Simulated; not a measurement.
# Ni2Ga4Nd2, PBE: a self-consistent calculation at fixed positions

Program: an electronic-structure code (development build), plane waves with its own PAW datasets. The cell is strained, with displaced atoms. It was generated, and needn't be a real material.

## Input

Lengths are in Å, energies in eV and positions fractional. Keys for the starting density, mixing and convergence are left out.

```yaml
crystal:
  lattice:
    - [4.21937, 0.007312, -0.031385]
    - [2.094367, -8.865613, 0.015816]
    - [0.030943, 0.014829, -4.292294]
  atoms:
    - { symbol: Ni, position: [0.37308, 0.166024, 0.493051], spin: 2.0 }
    - { symbol: Ni, position: [0.545679, 0.845548, 0.528589], spin: -2.0 }
    - { symbol: Ga, position: [0.95789, 0.004703, 0.48464] }
    - { symbol: Nd, position: [0.104358, 0.752552, 0.994605], spin: 3.0 }
    - { symbol: Nd, position: [0.860133, 0.27494, 0.022412], spin: -3.0 }
    - { symbol: Ga, position: [0.230197, 0.430613, 0.480074] }
    - { symbol: Ga, position: [0.758869, 0.580999, 0.498543] }
    - { symbol: Ga, position: [0.452205, 0.019118, 0.954826] }
kpoints:
  mp_grid: { grid: [5, 2, 4], shift: [0.5, 0.0, 0.0] }
magnetization:
  spin_polarized: true
scf:
  occupations: { method: fermi_dirac, width: 0.0752 }
hamiltonian:
  pseudopotentials: { kind: paw }
  xc: pbe
basis:
  ecutwfc: 420
```

## Result

- Free energy: -41476.7709 eV per cell, -5184.5964 eV per atom (its zero depends on the PAW datasets)
- Energy extrapolated to zero smearing: -41476.6733 eV per cell
- Valence electrons: 116
- k-points at the start of the run: 22
- Spin: collinear
- Total spin moment of the cell: about -0.1 μB

Electrons near each atom are the smooth valence density's integral over a sphere (radii in Å: Ni 1.38, Ga 1.40, Nd 1.40). The spheres may overlap, only waves up to 11 Å⁻¹ are summed, and the values aren't ionic charges. The spin moments are the program's own, from other spheres that don't overlap.

| Atom | Electrons | Spin moment, μB |
|---|---|---|
| Ni 1 | 17.75 | 0.03 |
| Ni 2 | 17.70 | -0.04 |
| Ga 3 | 12.19 | 0.00 |
| Nd 4 | 11.55 | 3.23 |
| Nd 5 | 11.55 | -3.24 |
| Ga 6 | 12.32 | 0.00 |
| Ga 7 | 12.28 | 0.00 |
| Ga 8 | 12.20 | 0.00 |

Long-wave Fourier components of the smooth valence density, as its integral over the cell times exp(-iG·r), in electrons:

| h k l | d, Å | Re | Im |
|---|---|---|---|
| 0 1 0 | 8.869 | 19.4 | -1.57 |
| 0 2 0 | 4.434 | 1.78 | 0.11 |
| 0 0 1 | 4.292 | -34.1 | 1.64 |
| 1 0 0 | 4.108 | -10.6 | -5.52 |
| 1 1 0 | 4.101 | -26.7 | -5.10 |
| 0 1 -1 | 3.874 | 5.16 | -5.15 |
| 0 1 1 | 3.853 | -3.82 | 3.87 |
| 1 -1 0 | 3.440 | -4.01 | -3.06 |
| 1 2 0 | 3.429 | 1.48 | 1.00 |
| 0 2 -1 | 3.095 | -11.5 | 0.00 |
| 0 2 1 | 3.073 | -13.8 | 1.76 |
| 1 0 1 | 2.991 | 12.6 | -3.92 |
| 1 1 1 | 2.984 | 26.5 | -2.75 |
| 0 3 0 | 2.956 | -9.60 | -1.42 |

This state isn't known to be the ground state. An open f shell has many self-consistent states, and a run often ends in a higher one.
